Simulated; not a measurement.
# Sn2ZnNa6, r2SCAN: a self-consistent calculation at fixed positions

Program: an electronic-structure code (development build), plane waves with its own PAW datasets. The cell is strained, with displaced atoms. It was generated, and needn't be a real material.

## Input

Lengths are in Å, energies in eV and positions fractional. Keys for the starting density, mixing and convergence are left out.

```yaml
crystal:
  lattice:
    - [-0.014222, 5.443029, -0.026838]
    - [5.063313, -2.734606, 0.000401]
    - [1.336236, 0.04183, -9.338674]
  atoms:
    - { symbol: Sn, position: [0.113121, 0.307257, 0.750035] }
    - { symbol: Sn, position: [0.786573, 0.688697, 0.262414] }
    - { symbol: Zn, position: [0.023608, 0.024604, 0.983893] }
    - { symbol: Na, position: [0.413109, 0.914574, 0.746727] }
    - { symbol: Na, position: [0.544348, 0.110642, 0.233185] }
    - { symbol: Na, position: [0.276719, 0.58988, 0.058997] }
    - { symbol: Na, position: [0.68752, 0.439429, 0.926078] }
    - { symbol: Na, position: [0.193167, 0.391406, 0.362681] }
    - { symbol: Na, position: [0.843256, 0.689589, 0.625896] }
kpoints:
  mp_grid: { grid: [4, 4, 2], shift: [0.0, 0.5, 0.0] }
magnetization:
  spin_polarized: false
scf:
  occupations: { method: methfessel_paxton, width: 0.0352 }
  lower_state_search: "off"
hamiltonian:
  pseudopotentials: { kind: paw }
  xc: r2scan
basis:
  ecutwfc: 500
```

## Result

- Free energy: -24335.8000 eV per cell, -2703.9778 eV per atom (its zero depends on the PAW datasets)
- Energy extrapolated to zero smearing: -24335.8000 eV per cell
- Valence electrons: 94
- k-points at the start of the run: 16
- Spin: not polarised

Electrons near each atom are the smooth valence density's integral over a sphere (radii in Å: Sn 1.40, Zn 1.40, Na 1.40). The spheres may overlap, only waves up to 11 Å⁻¹ are summed, and the values aren't ionic charges.

| Atom | Electrons |
|---|---|
| Sn 1 | 12.32 |
| Sn 2 | 12.23 |
| Zn 3 | 11.15 |
| Na 4 | 8.26 |
| Na 5 | 8.27 |
| Na 6 | 8.28 |
| Na 7 | 8.29 |
| Na 8 | 8.24 |
| Na 9 | 8.20 |

Long-wave Fourier components of the smooth valence density, as its integral over the cell times exp(-iG·r), in electrons:

| h k l | d, Å | Re | Im |
|---|---|---|---|
| 0 0 1 | 9.335 | 15.2 | 1.50 |
| 0 1 0 | 5.003 | -8.17 | 0.87 |
| 1 -1 0 | 4.795 | 12.5 | 1.32 |
| 1 0 0 | 4.768 | 9.91 | -1.06 |
| 0 1 1 | 4.701 | 10.3 | 0.11 |
| 0 0 2 | 4.667 | -18.3 | 2.72 |
| 1 0 1 | 4.386 | 8.47 | 5.06 |
| 1 -1 -1 | 4.374 | 4.93 | 2.03 |
| 0 1 -1 | 4.167 | -1.22 | -6.91 |
| 1 -1 1 | 4.164 | -1.77 | -2.60 |
| 1 0 -1 | 4.119 | -6.88 | -9.79 |
| 0 1 2 | 3.689 | 10.8 | -2.68 |
| 1 0 2 | 3.472 | 11.2 | -1.62 |
| 1 -1 -2 | 3.450 | 11.5 | -5.57 |

This state isn't known to be the ground state.
